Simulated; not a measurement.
# La2Be2Ge6, PBE0: a self-consistent calculation at fixed positions

Program: an electronic-structure code (development build), plane waves with its own PAW datasets. The cell is a known structure type with other elements put in, at an estimated volume. It was generated, and needn't be a real material.

## Input

Lengths are in Å, energies in eV and positions fractional. Keys for the starting density, mixing and convergence are left out.

```yaml
crystal:
  lattice:
    - [3.093077, 5.357362, 0.0]
    - [-3.093077, 5.357362, 0.0]
    - [0.0, 0.0, 5.752751]
  atoms:
    - { symbol: La, position: [0.3333, 0.3334, 0.75] }
    - { symbol: La, position: [0.6666, 0.6667, 0.25] }
    - { symbol: Be, position: [0.0, 0.0, 0.0] }
    - { symbol: Be, position: [0.0, 0.0, 0.5] }
    - { symbol: Ge, position: [0.19335, 0.19335, 0.25] }
    - { symbol: Ge, position: [0.80665, 0.3867, 0.75] }
    - { symbol: Ge, position: [0.6133, 0.19335, 0.25] }
    - { symbol: Ge, position: [0.80665, 0.80665, 0.75] }
    - { symbol: Ge, position: [0.19335, 0.6133, 0.25] }
    - { symbol: Ge, position: [0.3867, 0.80665, 0.75] }
kpoints:
  mp_grid: { grid: [2, 2, 2], shift: [0, 0, 0] }
magnetization:
  spin_polarized: false
scf:
  occupations: { method: gaussian, width: 0.0177 }
hamiltonian:
  pseudopotentials: { kind: paw }
  xc: pbe0
basis:
  ecutwfc: 420
```

## Result

The hybrid ran on the mesh above. Its free energy and density were then corrected to a 4×4×3 mesh, by adding the change that a PBE run showed between the two meshes.

- Free energy: -38469.0499 eV per cell, -3846.9050 eV per atom (its zero depends on the PAW datasets)
- Valence electrons: 110
- k-points at the start of the run: 6
- Spin: not polarised

Electrons near each atom are the smooth valence density's integral over a sphere (radii in Å: La 1.40, Be 1.31, Ge 1.40). The spheres may overlap, only waves up to 11 Å⁻¹ are summed, and the values aren't ionic charges.

| Atom | Electrons |
|---|---|
| La 1 | 8.25 |
| La 2 | 8.25 |
| Be 3 | 1.71 |
| Be 4 | 1.71 |
| Ge 5 | 13.00 |
| Ge 6 | 13.00 |
| Ge 7 | 13.00 |
| Ge 8 | 13.00 |
| Ge 9 | 13.00 |
| Ge 10 | 13.00 |

Long-wave Fourier components of the smooth valence density, as its integral over the cell times exp(-iG·r), in electrons:

| h k l | d, Å | Re | Im |
|---|---|---|---|
| 0 1 0 | 5.357 | -6.46 | 0.02 |
| 1 0 0 | 5.357 | -6.46 | -0.02 |
| 1 1 0 | 5.357 | -6.46 | 0.00 |
| 0 1 1 | 3.921 | -17.0 | -0.02 |
| 0 1 -1 | 3.921 | 17.0 | 0.02 |
| 1 0 1 | 3.921 | -17.0 | 0.02 |
| 1 0 -1 | 3.921 | 17.0 | -0.02 |
| 1 1 1 | 3.921 | 17.0 | 0.00 |
| 1 1 -1 | 3.921 | -17.0 | 0.00 |
| 1 -1 0 | 3.093 | -5.53 | 0.03 |
| 1 2 0 | 3.093 | -5.53 | -0.01 |
| 2 1 0 | 3.093 | -5.53 | 0.01 |
| 0 0 2 | 2.876 | -62.9 | 0.00 |
| 0 2 0 | 2.679 | -27.1 | -0.04 |

This state isn't known to be the ground state.
